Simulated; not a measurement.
# Sc10Pb6, PBE: a self-consistent calculation at fixed positions

Program: an electronic-structure code (development build), plane waves with its own PAW datasets. The cell matches entry 2310215 of the Crystallography Open Database, at 1.039 times its volume per atom.

## Input

Lengths are in Å, energies in eV and positions fractional. Keys for the starting density, mixing and convergence are left out.

```yaml
crystal:
  lattice:
    - [8.57611, 0.0, 0.0]
    - [-4.288055, 7.427132, 0.0]
    - [0.0, 0.0, 6.237355]
  atoms:
    - { symbol: Sc, position: [0.3333, 0.6667, 0.0] }
    - { symbol: Sc, position: [0.6666, 0.3333, 0.5] }
    - { symbol: Sc, position: [0.6667, 0.3333, 0.0] }
    - { symbol: Sc, position: [0.3334, 0.6667, 0.5] }
    - { symbol: Pb, position: [0.606, 0.0, 0.25] }
    - { symbol: Pb, position: [0.606, 0.606, 0.75] }
    - { symbol: Pb, position: [0.0, 0.606, 0.25] }
    - { symbol: Pb, position: [0.394, 0.0, 0.75] }
    - { symbol: Pb, position: [0.394, 0.394, 0.25] }
    - { symbol: Pb, position: [0.0, 0.394, 0.75] }
    - { symbol: Sc, position: [0.24, 0.0, 0.25] }
    - { symbol: Sc, position: [0.24, 0.24, 0.75] }
    - { symbol: Sc, position: [0.0, 0.24, 0.25] }
    - { symbol: Sc, position: [0.76, 0.0, 0.75] }
    - { symbol: Sc, position: [0.76, 0.76, 0.25] }
    - { symbol: Sc, position: [0.0, 0.76, 0.75] }
kpoints:
  mp_grid: { grid: [3, 3, 3], shift: [0.0, 0.0, 0.0] }
magnetization:
  spin_polarized: false
scf:
  occupations: { method: fermi_dirac, width: 0.0211 }
  lower_state_search: "off"
hamiltonian:
  pseudopotentials: { kind: paw }
  xc: pbe
basis:
  ecutwfc: 420
```

## Result

- Free energy: -92804.0882 eV per cell, -5800.2555 eV per atom (its zero depends on the PAW datasets)
- Energy extrapolated to zero smearing: -92804.0817 eV per cell
- Valence electrons: 194
- k-points at the start of the run: 10
- Spin: not polarised

Electrons near each atom are the smooth valence density's integral over a sphere (radii in Å: Sc 1.40, Pb 1.40). The spheres may overlap, only waves up to 11 Å⁻¹ are summed, and the values aren't ionic charges.

| Atom | Electrons |
|---|---|
| Sc 1 | 9.51 |
| Sc 2 | 9.51 |
| Sc 3 | 9.51 |
| Sc 4 | 9.51 |
| Pb 5 | 12.28 |
| Pb 6 | 12.28 |
| Pb 7 | 12.28 |
| Pb 8 | 12.28 |
| Pb 9 | 12.28 |
| Pb 10 | 12.28 |
| Sc 11 | 9.37 |
| Sc 12 | 9.37 |
| Sc 13 | 9.37 |
| Sc 14 | 9.37 |
| Sc 15 | 9.37 |
| Sc 16 | 9.37 |

Long-wave Fourier components of the smooth valence density, as its integral over the cell times exp(-iG·r), in electrons:

| h k l | d, Å | Re | Im |
|---|---|---|---|
| 0 1 0 | 7.427 | -11.8 | 0.00 |
| 1 0 0 | 7.427 | -11.8 | 0.00 |
| 1 -1 0 | 7.427 | -11.8 | 0.00 |
| 1 1 0 | 4.288 | -8.47 | 0.00 |
| 1 -2 0 | 4.288 | -8.47 | 0.00 |
| 2 -1 0 | 4.288 | -8.47 | 0.00 |
| 0 2 0 | 3.714 | -2.37 | 0.00 |
| 2 0 0 | 3.714 | -2.36 | 0.00 |
| 2 -2 0 | 3.714 | -2.36 | 0.00 |
| 1 1 1 | 3.534 | 12.1 | 0.00 |
| 1 1 -1 | 3.534 | -12.1 | 0.00 |
| 1 -2 1 | 3.534 | 12.1 | 0.00 |
| 1 -2 -1 | 3.534 | -12.1 | 0.00 |
| 2 -1 1 | 3.534 | -12.1 | 0.00 |

This state isn't known to be the ground state.
